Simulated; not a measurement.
# O8Ga2P2, a composed functional: a self-consistent calculation at fixed positions

Program: an electronic-structure code (development build), plane waves with its own PAW datasets. The cell matches entry 1532560 of the Crystallography Open Database, at 0.968 times its volume per atom.

## Input

Lengths are in Å, energies in eV and positions fractional. Keys for the starting density, mixing and convergence are left out.

```yaml
crystal:
  lattice:
    - [3.45663488, 3.44416891, 0.0]
    - [3.45663488, -3.44416891, 0.0]
    - [0.0, 0.0, -6.804242]
  atoms:
    - { symbol: O, position: [0.228, 0.176, 0.813] }
    - { symbol: O, position: [0.772, 0.824, 0.313] }
    - { symbol: O, position: [0.176, 0.228, 0.187] }
    - { symbol: O, position: [0.824, 0.772, 0.687] }
    - { symbol: O, position: [0.612, 0.27, 0.031] }
    - { symbol: O, position: [0.388, 0.73, 0.531] }
    - { symbol: O, position: [0.27, 0.612, 0.969] }
    - { symbol: O, position: [0.73, 0.388, 0.469] }
    - { symbol: Ga, position: [0.186, 0.814, 0.75] }
    - { symbol: Ga, position: [0.814, 0.186, 0.25] }
    - { symbol: P, position: [0.316, 0.316, 0.0] }
    - { symbol: P, position: [0.684, 0.684, 0.5] }
kpoints:
  mp_grid: { grid: [4, 4, 3], shift: [0.5, 0.5, 0.5] }
magnetization:
  spin_polarized: false
scf:
  occupations: { method: cold, width: 0.0114 }
  lower_state_search: "off"
hamiltonian:
  pseudopotentials: { kind: paw }
  xc:
    exchange: { pbe: { weight: 1.0, kappa: 1.144, mu: 0.1745 } }
    correlation: lyp
basis:
  ecutwfc: 420
```

## Result

- Free energy: -13555.7365 eV per cell, -1129.6447 eV per atom (its zero depends on the PAW datasets)
- Energy extrapolated to zero smearing: -13555.7365 eV per cell
- Valence electrons: 84
- k-points at the start of the run: 12
- Spin: not polarised

Electrons near each atom are the smooth valence density's integral over a sphere (radii in Å: O 0.95, Ga 1.40, P 1.39). The spheres may overlap, only waves up to 11 Å⁻¹ are summed, and the values aren't ionic charges.

| Atom | Electrons |
|---|---|
| O 1 | 5.98 |
| O 2 | 5.98 |
| O 3 | 5.98 |
| O 4 | 5.98 |
| O 5 | 6.02 |
| O 6 | 6.02 |
| O 7 | 6.02 |
| O 8 | 6.02 |
| Ga 9 | 13.30 |
| Ga 10 | 13.30 |
| P 11 | 10.78 |
| P 12 | 10.78 |

Long-wave Fourier components of the smooth valence density, as its integral over the cell times exp(-iG·r), in electrons:

| h k l | d, Å | Re | Im |
|---|---|---|---|
| 0 1 0 | 4.880 | 2.66 | 0.00 |
| 1 0 0 | 4.880 | 2.66 | 0.00 |
| 0 1 1 | 3.965 | -22.6 | -15.4 |
| 0 1 -1 | 3.965 | 22.6 | -15.4 |
| 1 0 1 | 3.965 | 22.6 | -15.4 |
| 1 0 -1 | 3.965 | -22.6 | -15.4 |
| 1 1 0 | 3.457 | 14.7 | 0.00 |
| 1 -1 0 | 3.444 | -1.59 | 0.00 |
| 0 0 2 | 3.402 | -10.8 | 0.00 |
| 1 1 1 | 3.082 | 0.00 | 10.5 |
| 1 1 -1 | 3.082 | 0.00 | 10.5 |
| 1 -1 1 | 3.073 | 15.4 | 0.00 |
| 1 -1 -1 | 3.073 | -15.4 | 0.00 |
| 0 1 2 | 2.791 | -18.5 | -0.20 |

This state isn't known to be the ground state.
